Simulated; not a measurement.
# FNa2, PBE: a self-consistent calculation at fixed positions

Program: an electronic-structure code (development build), plane waves with its own PAW datasets. The cell is a known structure type with other elements put in, at an estimated volume. It was generated, and needn't be a real material.

## Input

Lengths are in Å, energies in eV and positions fractional. Keys for the starting density, mixing and convergence are left out.

```yaml
crystal:
  lattice:
    - [0.0, 3.309148, 3.309148]
    - [3.309148, 0.0, 3.309148]
    - [3.309148, 3.309148, 0.0]
  atoms:
    - { symbol: F, position: [0.0, 0.0, 0.0] }
    - { symbol: Na, position: [0.25, 0.25, 0.25] }
    - { symbol: Na, position: [0.75, 0.75, 0.75] }
kpoints:
  mp_grid: { grid: [5, 5, 5], shift: [0.0, 0.0, 0.0] }
magnetization:
  spin_polarized: false
scf:
  occupations: { method: cold, width: 0.2141 }
  lower_state_search: "off"
hamiltonian:
  pseudopotentials: { kind: paw }
  xc: pbe
basis:
  ecutwfc: 420
```

## Result

- Free energy: -3782.6109 eV per cell, -1260.8703 eV per atom (its zero depends on the PAW datasets)
- Energy extrapolated to zero smearing: -3782.6104 eV per cell
- Valence electrons: 25
- k-points at the start of the run: 10
- Spin: not polarised

Electrons near each atom are the smooth valence density's integral over a sphere (radii in Å: F 0.96, Na 1.40). The spheres may overlap, only waves up to 11 Å⁻¹ are summed, and the values aren't ionic charges.

| Atom | Electrons |
|---|---|
| F 1 | 6.61 |
| Na 2 | 8.18 |
| Na 3 | 8.18 |

Long-wave Fourier components of the smooth valence density, as its integral over the cell times exp(-iG·r), in electrons:

| h k l | d, Å | Re | Im |
|---|---|---|---|
| 1 1 1 | 3.821 | 6.15 | 0.00 |
| 0 0 1 | 3.821 | 6.15 | 0.00 |
| 0 1 0 | 3.821 | 6.15 | 0.00 |
| 1 0 0 | 3.821 | 6.15 | 0.00 |
| 0 1 1 | 3.309 | -7.91 | 0.00 |
| 1 0 1 | 3.309 | -7.91 | 0.00 |
| 1 1 0 | 3.309 | -7.91 | 0.00 |
| 1 1 2 | 2.340 | 16.5 | 0.00 |
| 1 -1 0 | 2.340 | 16.5 | 0.00 |
| 0 1 -1 | 2.340 | 16.5 | 0.00 |
| 1 0 -1 | 2.340 | 16.5 | 0.00 |
| 1 2 1 | 2.340 | 16.5 | 0.00 |
| 2 1 1 | 2.340 | 16.5 | 0.00 |
| 0 1 2 | 1.996 | 3.90 | 0.00 |

This state isn't known to be the ground state.
